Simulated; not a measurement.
# Ge2SiY4, r2SCAN: a self-consistent calculation at fixed positions

Program: an electronic-structure code (development build), plane waves with its own PAW datasets. The cell is a known structure type with other elements put in, then strained and with its atoms displaced. It was generated, and needn't be a real material.

## Input

Lengths are in Å, energies in eV and positions fractional. Keys for the starting density, mixing and convergence are left out.

```yaml
crystal:
  lattice:
    - [5.496763, 0.070328, 0.02288]
    - [-2.687475, 4.712117, -0.084887]
    - [-2.696755, 1.431151, 7.171085]
  atoms:
    - { symbol: Ge, position: [0.397982, 0.591012, 0.215325] }
    - { symbol: Ge, position: [0.271225, 0.732839, 0.803128] }
    - { symbol: Si, position: [0.10203, 0.875959, 0.369588] }
    - { symbol: "Y", position: [0.850277, 0.18548, 0.509632] }
    - { symbol: "Y", position: [0.700542, 0.294821, 0.109368] }
    - { symbol: "Y", position: [0.997621, 0.005842, 0.989808] }
    - { symbol: "Y", position: [0.550642, 0.458621, 0.641465] }
kpoints:
  mp_grid: { grid: [4, 4, 3], shift: [0.5, 0.0, 0.0] }
magnetization:
  spin_polarized: false
scf:
  occupations: { method: fermi_dirac, width: 0.1172 }
  lower_state_search: "off"
hamiltonian:
  pseudopotentials: { kind: paw }
  xc: r2scan
basis:
  ecutwfc: 500
```

## Result

- Free energy: -24682.8930 eV per cell, -3526.1276 eV per atom (its zero depends on the PAW datasets)
- Energy extrapolated to zero smearing: -24682.7302 eV per cell
- Valence electrons: 76
- k-points at the start of the run: 24
- Spin: not polarised

Electrons near each atom are the smooth valence density's integral over a sphere (radii in Å: Ge 1.40, Si 1.40, Y 1.40). The spheres may overlap, only waves up to 11 Å⁻¹ are summed, and the values aren't ionic charges.

| Atom | Electrons |
|---|---|
| Ge 1 | 12.73 |
| Ge 2 | 12.60 |
| Si 3 | 2.99 |
| Y 4 | 8.93 |
| Y 5 | 8.95 |
| Y 6 | 8.85 |
| Y 7 | 8.80 |

Long-wave Fourier components of the smooth valence density, as its integral over the cell times exp(-iG·r), in electrons:

| h k l | d, Å | Re | Im |
|---|---|---|---|
| 0 0 1 | 7.204 | 6.19 | -0.35 |
| 1 0 0 | 4.687 | -6.47 | -4.12 |
| 0 1 0 | 4.665 | -8.31 | 3.10 |
| 1 -1 -1 | 4.573 | -6.99 | 3.97 |
| 1 0 -1 | 4.407 | -3.43 | -9.18 |
| 1 -1 0 | 4.350 | -3.18 | 9.91 |
| 0 1 1 | 4.294 | -2.46 | 9.77 |
| 0 1 -1 | 3.623 | 8.83 | 2.03 |
| 0 0 2 | 3.602 | -6.08 | -8.28 |
| 1 0 1 | 3.578 | 6.47 | -2.43 |
| 1 -1 -2 | 3.507 | 7.37 | 1.21 |
| 1 0 -2 | 3.228 | 6.05 | 7.81 |
| 1 -1 1 | 3.220 | 5.43 | -7.39 |
| 0 1 2 | 3.146 | 4.91 | -7.82 |

This state isn't known to be the ground state.
